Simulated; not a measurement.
# SrF2Cl2, a composed functional: a self-consistent calculation at fixed positions

Program: an electronic-structure code (development build), plane waves with its own PAW datasets. The cell is a crystal's, with a point defect. It was generated, and needn't be a real material.

## Input

Lengths are in Å, energies in eV and positions fractional. Keys for the starting density, mixing and convergence are left out.

```yaml
crystal:
  lattice:
    - [4.16278, -0.042091, -0.051729]
    - [-0.042091, 4.081136, -0.010847]
    - [-0.087236, -0.018292, 7.197956]
  atoms:
    - { symbol: Sr, position: [0.233969, 0.258856, 0.187216] }
    - { symbol: F, position: [0.797732, 0.229321, 0.996575] }
    - { symbol: F, position: [0.223904, 0.731331, 0.026401] }
    - { symbol: Cl, position: [0.256293, 0.250798, 0.647926] }
    - { symbol: Cl, position: [0.732774, 0.747265, 0.345074] }
kpoints:
  mp_grid: { grid: [4, 5, 3], shift: [0.0, 0.0, 0.0] }
magnetization:
  spin_polarized: false
scf:
  occupations: { method: fermi_dirac, width: 0.036 }
  lower_state_search: "off"
hamiltonian:
  pseudopotentials: { kind: paw }
  xc: { exchange: { b88: 0.12, pbe: 0.88 }, correlation: pbe }
basis:
  ecutwfc: 420
```

## Result

- Free energy: -7324.8212 eV per cell, -1464.9642 eV per atom (its zero depends on the PAW datasets)
- Energy extrapolated to zero smearing: -7324.7806 eV per cell
- Valence electrons: 38
- k-points at the start of the run: 31
- Spin: not polarised

Electrons near each atom are the smooth valence density's integral over a sphere (radii in Å: Sr 1.40, F 0.96, Cl 1.28). The spheres may overlap, only waves up to 11 Å⁻¹ are summed, and the values aren't ionic charges.

| Atom | Electrons |
|---|---|
| Sr 1 | 8.11 |
| F 2 | 6.56 |
| F 3 | 6.60 |
| Cl 4 | 5.84 |
| Cl 5 | 6.05 |

Long-wave Fourier components of the smooth valence density, as its integral over the cell times exp(-iG·r), in electrons:

| h k l | d, Å | Re | Im |
|---|---|---|---|
| 0 0 1 | 7.196 | 9.56 | -8.75 |
| 1 0 0 | 4.161 | 2.78 | -6.39 |
| 0 1 0 | 4.080 | -0.38 | -6.05 |
| 1 0 -1 | 3.641 | 2.67 | -1.71 |
| 0 0 2 | 3.598 | 4.83 | -5.70 |
| 1 0 1 | 3.564 | 3.89 | -2.47 |
| 0 1 -1 | 3.558 | -2.79 | -2.48 |
| 0 1 1 | 3.541 | 2.80 | -1.54 |
| 1 -1 0 | 2.944 | 0.82 | 2.91 |
| 1 1 0 | 2.884 | -0.45 | 0.11 |
| 1 0 -2 | 2.756 | 12.8 | 3.49 |
| 1 -1 -1 | 2.737 | -12.5 | 5.24 |
| 1 -1 1 | 2.712 | -10.8 | -1.04 |
| 0 1 -2 | 2.706 | 6.81 | 1.96 |

This state isn't known to be the ground state.
